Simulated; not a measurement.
# Sr2H2Ge2Ga2, r2SCAN: a self-consistent calculation at fixed positions

Program: an electronic-structure code (development build), plane waves with its own PAW datasets. The cell is a known structure type with other elements put in, at an estimated volume, with no exact symmetry. It was generated, and needn't be a real material.

## Input

Lengths are in Å, energies in eV and positions fractional. Keys for the starting density, mixing and convergence are left out.

```yaml
crystal:
  lattice:
    - [4.28247024, -0.1280528, -4.99200212]
    - [-2.11942707, 3.6991918, 0.11275569]
    - [4.18363865, 0.12135545, 4.90802715]
  atoms:
    - { symbol: Sr, position: [0.004859, 0.977413, 0.990396] }
    - { symbol: Sr, position: [0.511654, 0.993174, 0.499631] }
    - { symbol: H, position: [0.375397, 0.317431, 0.282106] }
    - { symbol: H, position: [0.880008, 0.353395, 0.79569] }
    - { symbol: Ge, position: [0.456479, 0.666432, 0.877388] }
    - { symbol: Ge, position: [0.947333, 0.684368, 0.375106] }
    - { symbol: Ga, position: [0.060095, 0.364598, 0.61685] }
    - { symbol: Ga, position: [0.539118, 0.298554, 0.105708] }
kpoints:
  mp_grid: { grid: [3, 5, 3], shift: [0.0, 0.5, 0.5] }
magnetization:
  spin_polarized: false
scf:
  occupations: { method: methfessel_paxton, width: 0.0226 }
  lower_state_search: "off"
hamiltonian:
  pseudopotentials: { kind: paw }
  xc: r2scan
basis:
  ecutwfc: 500
```

## Result

- Free energy: -23332.9653 eV per cell, -2916.6207 eV per atom (its zero depends on the PAW datasets)
- Energy extrapolated to zero smearing: -23332.9653 eV per cell
- Valence electrons: 76
- k-points at the start of the run: 23
- Spin: not polarised

Electrons near each atom are the smooth valence density's integral over a sphere (radii in Å: Sr 1.40, H 0.66, Ge 1.40, Ga 1.40). The spheres may overlap, only waves up to 11 Å⁻¹ are summed, and the values aren't ionic charges.

| Atom | Electrons |
|---|---|
| Sr 1 | 8.09 |
| Sr 2 | 8.04 |
| H 3 | 0.70 |
| H 4 | 0.69 |
| Ge 5 | 13.11 |
| Ge 6 | 13.04 |
| Ga 7 | 12.21 |
| Ga 8 | 12.25 |

Long-wave Fourier components of the smooth valence density, as the integral over the cell of the density times exp(-iG·r), in electrons:

| h k l | d, Å | Re | Im |
|---|---|---|---|
| 0 0 1 | 5.917 | 0.71 | 0.93 |
| 1 0 0 | 5.874 | -0.61 | -0.44 |
| 1 0 -1 | 4.945 | -26.3 | 0.51 |
| 1 -1 0 | 3.989 | -1.08 | -1.42 |
| 0 1 -1 | 3.838 | 2.14 | 1.44 |
| 0 1 0 | 3.694 | -8.98 | 1.91 |
| 1 -1 1 | 3.674 | -11.5 | -2.53 |
| 1 0 1 | 3.671 | -10.4 | -1.05 |
| 1 -1 -1 | 3.033 | 39.2 | 0.03 |
| 1 0 -2 | 3.016 | 0.27 | -0.24 |
| 2 -1 0 | 3.010 | 12.4 | -3.67 |
| 2 0 -1 | 2.999 | -0.26 | 0.95 |
| 0 0 2 | 2.958 | 11.1 | 2.78 |
| 2 0 0 | 2.937 | 39.2 | 0.93 |

This state isn't known to be the ground state.
